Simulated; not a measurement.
# I2Sb2Se4Mn, revPBE with spin-orbit coupling: a self-consistent calculation at fixed positions

Program: an electronic-structure code (development build), plane waves with its own PAW datasets. The cell is a crystal's, with a point defect. It was generated, and needn't be a real material.

## Input

Lengths are in Å, energies in eV and positions fractional. Keys for the starting density, mixing and convergence are left out.

```yaml
crystal:
  lattice:
    - [-0.080482, 4.017451, 0.035544]
    - [6.734672, -2.141527, -0.039394]
    - [0.257945, -0.09344, -10.143932]
  atoms:
    - { symbol: I, position: [0.390522, 0.745875, 0.91315] }
    - { symbol: I, position: [0.660921, 0.297223, 0.081531] }
    - { symbol: Sb, position: [0.300716, 0.617737, 0.318143] }
    - { symbol: Sb, position: [0.718376, 0.395434, 0.682305] }
    - { symbol: Se, position: [0.0969, 0.153798, 0.750754] }
    - { symbol: Se, position: [0.92439, 0.858085, 0.258851] }
    - { symbol: Se, position: [0.364075, 0.734417, 0.558238] }
    - { symbol: Se, position: [0.603607, 0.267489, 0.437763] }
    - { symbol: Mn, position: [0.961167, 0.01208, 0.51454] }
kpoints:
  mp_grid: { grid: [5, 3, 2], shift: [0.0, 0.0, 0.0] }
magnetization:
  noncollinear: true
  spin_orbit: true
scf:
  occupations: { method: fermi_dirac }
hamiltonian:
  pseudopotentials: { kind: paw_fr }
  xc: revpbe
basis:
  ecutwfc: 420
```

## Result

- Free energy: -53827.3464 eV per cell, -5980.8163 eV per atom (its zero depends on the PAW datasets)
- Energy extrapolated to zero smearing: -53827.1452 eV per cell
- Valence electrons: 143
- k-points at the start of the run: 16
- Spin: spinor wavefunctions, with every site's spin moment under 0.01 μB

Electrons near each atom are the smooth valence density's integral over a sphere (radii in Å: I 1.40, Sb 1.40, Se 1.40, Mn 1.40). The spheres may overlap, only waves up to 11 Å⁻¹ are summed, and the values aren't ionic charges.

| Atom | Electrons |
|---|---|
| I 1 | 14.99 |
| I 2 | 14.97 |
| Sb 3 | 13.00 |
| Sb 4 | 12.95 |
| Se 5 | 14.93 |
| Se 6 | 14.93 |
| Se 7 | 14.96 |
| Se 8 | 14.91 |
| Mn 9 | 14.02 |

Long-wave Fourier components of the smooth valence density, as its integral over the cell times exp(-iG·r), in electrons:

| h k l | d, Å | Re | Im |
|---|---|---|---|
| 0 0 1 | 10.142 | -27.4 | 1.45 |
| 0 1 0 | 6.688 | 3.30 | -0.17 |
| 0 1 1 | 5.657 | 5.46 | 1.88 |
| 0 1 -1 | 5.512 | -19.4 | -1.58 |
| 0 0 2 | 5.071 | 3.32 | 0.29 |
| 0 1 2 | 4.096 | -12.2 | 1.17 |
| 0 1 -2 | 3.987 | 19.0 | -2.52 |
| 1 -1 0 | 3.888 | -5.07 | 2.02 |
| 1 0 0 | 3.804 | -6.39 | 2.47 |
| 1 -1 -1 | 3.661 | 1.91 | -2.24 |
| 1 -1 1 | 3.600 | -16.1 | -1.47 |
| 1 0 -1 | 3.572 | -15.4 | 0.42 |
| 1 0 1 | 3.552 | 2.99 | 1.22 |
| 0 0 3 | 3.381 | -0.59 | 2.37 |

A later search on this cell and these settings reached a state 208 meV per atom lower, so the state above isn't the ground state.
